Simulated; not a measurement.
# Au3Ga4, r2SCAN: a self-consistent calculation at fixed positions

Program: an electronic-structure code (development build), plane waves with its own PAW datasets. The cell is a crystal's, with a point defect. It was generated, and needn't be a real material.

## Input

Lengths are in Å, energies in eV and positions fractional. Keys for the starting density, mixing and convergence are left out.

```yaml
crystal:
  lattice:
    - [6.511454, -0.064649, -0.083461]
    - [-0.063335, 6.24136, -0.0161]
    - [-0.044633, -0.008789, 3.480174]
  atoms:
    - { symbol: Au, position: [0.19415, 0.025885, 0.148478] }
    - { symbol: Au, position: [0.801834, 0.996642, 0.775535] }
    - { symbol: Au, position: [0.297699, 0.496525, 0.216662] }
    - { symbol: Ga, position: [0.591905, 0.229159, 0.300287] }
    - { symbol: Ga, position: [0.433586, 0.764335, 0.736822] }
    - { symbol: Ga, position: [0.102543, 0.253988, 0.707782] }
    - { symbol: Ga, position: [0.875467, 0.711195, 0.278606] }
kpoints:
  mp_grid: { grid: [3, 3, 5], shift: [0.0, 0.0, 0.5] }
magnetization:
  spin_polarized: false
scf:
  occupations: { method: fermi_dirac }
  lower_state_search: "off"
hamiltonian:
  pseudopotentials: { kind: paw }
  xc: r2scan
basis:
  ecutwfc: 500
```

## Result

- Free energy: -54651.0780 eV per cell, -7807.2969 eV per atom (its zero depends on the PAW datasets)
- Energy extrapolated to zero smearing: -54651.0404 eV per cell
- Valence electrons: 109
- k-points at the start of the run: 23
- Spin: not polarised

Electrons near each atom are the smooth valence density's integral over a sphere (radii in Å: Au 1.40, Ga 1.40). The spheres may overlap, only waves up to 11 Å⁻¹ are summed, and the values aren't ionic charges.

| Atom | Electrons |
|---|---|
| Au 1 | 18.11 |
| Au 2 | 18.07 |
| Au 3 | 18.02 |
| Ga 4 | 11.85 |
| Ga 5 | 11.91 |
| Ga 6 | 12.55 |
| Ga 7 | 11.85 |

Long-wave Fourier components of the smooth valence density, as its integral over the cell times exp(-iG·r), in electrons:

| h k l | d, Å | Re | Im |
|---|---|---|---|
| 1 0 0 | 6.509 | 3.38 | -13.2 |
| 0 1 0 | 6.240 | 16.0 | -3.03 |
| 1 -1 0 | 4.551 | 17.0 | 16.3 |
| 1 1 0 | 4.460 | 3.72 | 10.7 |
| 0 0 1 | 3.479 | 4.57 | -10.1 |
| 2 0 0 | 3.254 | -17.0 | 5.30 |
| 0 2 0 | 3.120 | 0.30 | -7.49 |
| 1 0 -1 | 3.102 | 13.7 | -11.9 |
| 0 1 -1 | 3.046 | 8.68 | -13.9 |
| 1 0 1 | 3.036 | -8.77 | -4.65 |
| 0 1 1 | 3.032 | 4.21 | 17.2 |
| 2 -1 0 | 2.910 | 25.7 | -10.6 |
| 2 1 0 | 2.862 | -39.9 | -7.70 |
| 1 -2 0 | 2.836 | 4.65 | -7.96 |

This state isn't known to be the ground state.
